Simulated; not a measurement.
# ZnTm, r2SCAN: a self-consistent calculation at fixed positions

Program: an electronic-structure code (development build), plane waves with its own PAW datasets. The cell is strained, with displaced atoms. It was generated, and needn't be a real material.

## Input

Lengths are in Å, energies in eV and positions fractional. Keys for the starting density, mixing and convergence are left out.

```yaml
crystal:
  lattice:
    - [3.490731, -0.004103, 0.000398]
    - [-0.004103, 3.486464, 0.002652]
    - [0.000398, 0.002652, 3.480998]
  atoms:
    - { symbol: Zn, position: [0.510435, 0.484605, 0.469759] }
    - { symbol: Tm, position: [0.022032, 0.014101, 0.990222] }
kpoints:
  mp_grid: { grid: [5, 5, 5], shift: [0.0, 0.0, 0.0] }
magnetization:
  spin_polarized: false
scf:
  occupations: { method: fermi_dirac, width: 0.0656 }
  lower_state_search: standard
hamiltonian:
  pseudopotentials: { kind: paw }
  xc: r2scan
basis:
  ecutwfc: 500
```

## Result

- Free energy: -16248.3292 eV per cell, -8124.1646 eV per atom (its zero depends on the PAW datasets)
- Energy extrapolated to zero smearing: -16248.2572 eV per cell
- Valence electrons: 35
- k-points at the start of the run: 63
- Spin: not polarised

Electrons near each atom are the smooth valence density's integral over a sphere (radii in Å: Zn 1.40, Tm 1.40). The spheres may overlap, only waves up to 11 Å⁻¹ are summed, and the values aren't ionic charges.

| Atom | Electrons |
|---|---|
| Zn 1 | 11.27 |
| Tm 2 | 20.87 |

Long-wave Fourier components of the smooth valence density, as its integral over the cell times exp(-iG·r), in electrons:

| h k l | d, Å | Re | Im |
|---|---|---|---|
| 1 0 0 | 3.491 | 7.75 | -1.76 |
| 0 1 0 | 3.486 | 7.86 | -2.41 |
| 0 0 1 | 3.481 | 8.02 | -0.69 |
| 1 -1 0 | 2.470 | 21.3 | -1.90 |
| 0 1 1 | 2.465 | 21.0 | 1.74 |
| 1 0 1 | 2.465 | 21.2 | -0.14 |
| 1 0 -1 | 2.465 | 20.8 | -4.64 |
| 1 1 0 | 2.464 | 21.0 | -2.89 |
| 0 1 -1 | 2.462 | 21.1 | -2.77 |
| 1 -1 -1 | 2.015 | 5.82 | 0.88 |
| 1 -1 1 | 2.013 | 5.49 | -0.04 |
| 1 1 1 | 2.012 | 5.49 | -3.35 |
| 1 1 -1 | 2.010 | 5.07 | -2.36 |
| 2 0 0 | 1.745 | 15.3 | -3.49 |

This state isn't known to be the ground state.
